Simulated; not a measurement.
# O4Ru2K2Na4, a composed functional: a self-consistent calculation at fixed positions

Program: an electronic-structure code (development build), plane waves with its own PAW datasets. The cell is a known structure type with other elements put in, then strained and with its atoms displaced. It was generated, and needn't be a real material.

## Input

Lengths are in Å, energies in eV and positions fractional. Keys for the starting density, mixing and convergence are left out.

```yaml
crystal:
  lattice:
    - [10.34936, -0.24906, -0.07763]
    - [-0.132884, 5.298098, 0.037418]
    - [-0.030277, 0.027353, 3.825147]
  atoms:
    - { symbol: O, position: [0.144342, 0.760094, 0.991633] }
    - { symbol: O, position: [0.85428, 0.256598, 0.983158] }
    - { symbol: O, position: [0.644407, 0.738345, 0.487111] }
    - { symbol: O, position: [0.361245, 0.262877, 0.502289] }
    - { symbol: Ru, position: [0.006052, 0.000427, 0.021578] }
    - { symbol: Ru, position: [0.502127, 0.494687, 0.482049] }
    - { symbol: K, position: [0.000365, 0.501445, 0.497678] }
    - { symbol: K, position: [0.501336, 0.984329, 0.982691] }
    - { symbol: Na, position: [0.261447, 0.395895, 0.991589] }
    - { symbol: Na, position: [0.719634, 0.59567, 0.983402] }
    - { symbol: Na, position: [0.769213, 0.108583, 0.492708] }
    - { symbol: Na, position: [0.231048, 0.89561, 0.504226] }
kpoints:
  mp_grid: { grid: [2, 4, 5], shift: [0.5, 0.0, 0.5] }
magnetization:
  spin_polarized: false
scf:
  occupations: { method: fermi_dirac }
  lower_state_search: "off"
hamiltonian:
  pseudopotentials: { kind: paw }
  xc: { exchange: slater, correlation: none }
basis:
  ecutwfc: 420
```

## Result

- Free energy: -22136.8776 eV per cell, -1844.7398 eV per atom (its zero depends on the PAW datasets)
- Energy extrapolated to zero smearing: -22136.6402 eV per cell
- Valence electrons: 110
- k-points at the start of the run: 20
- Spin: not polarised

Electrons near each atom are the smooth valence density's integral over a sphere (radii in Å: O 0.95, Ru 1.40, K 1.40, Na 1.40). The spheres may overlap, only waves up to 11 Å⁻¹ are summed, and the values aren't ionic charges.

| Atom | Electrons |
|---|---|
| O 1 | 5.55 |
| O 2 | 5.50 |
| O 3 | 5.58 |
| O 4 | 5.59 |
| Ru 5 | 14.91 |
| Ru 6 | 15.33 |
| K 7 | 7.92 |
| K 8 | 7.90 |
| Na 9 | 8.44 |
| Na 10 | 8.54 |
| Na 11 | 8.52 |
| Na 12 | 8.53 |

Long-wave Fourier components of the smooth valence density, as its integral over the cell times exp(-iG·r), in electrons:

| h k l | d, Å | Re | Im |
|---|---|---|---|
| 1 0 0 | 10.339 | -0.34 | -0.27 |
| 0 1 0 | 5.293 | -1.16 | -0.27 |
| 2 0 0 | 5.170 | 5.42 | -3.23 |
| 1 -1 0 | 4.808 | 15.1 | -0.71 |
| 1 1 0 | 4.621 | 16.4 | -1.87 |
| 0 0 1 | 3.825 | -0.06 | -0.80 |
| 2 -1 0 | 3.792 | -23.5 | -0.53 |
| 2 1 0 | 3.611 | 23.4 | 0.86 |
| 1 0 -1 | 3.604 | 18.6 | -0.25 |
| 1 0 1 | 3.570 | 19.0 | -1.19 |
| 3 0 0 | 3.446 | -0.07 | -0.32 |
| 0 1 1 | 3.120 | 9.03 | 0.05 |
| 2 0 -1 | 3.097 | 0.17 | 0.70 |
| 0 1 -1 | 3.080 | 8.58 | 1.12 |

This state isn't known to be the ground state.
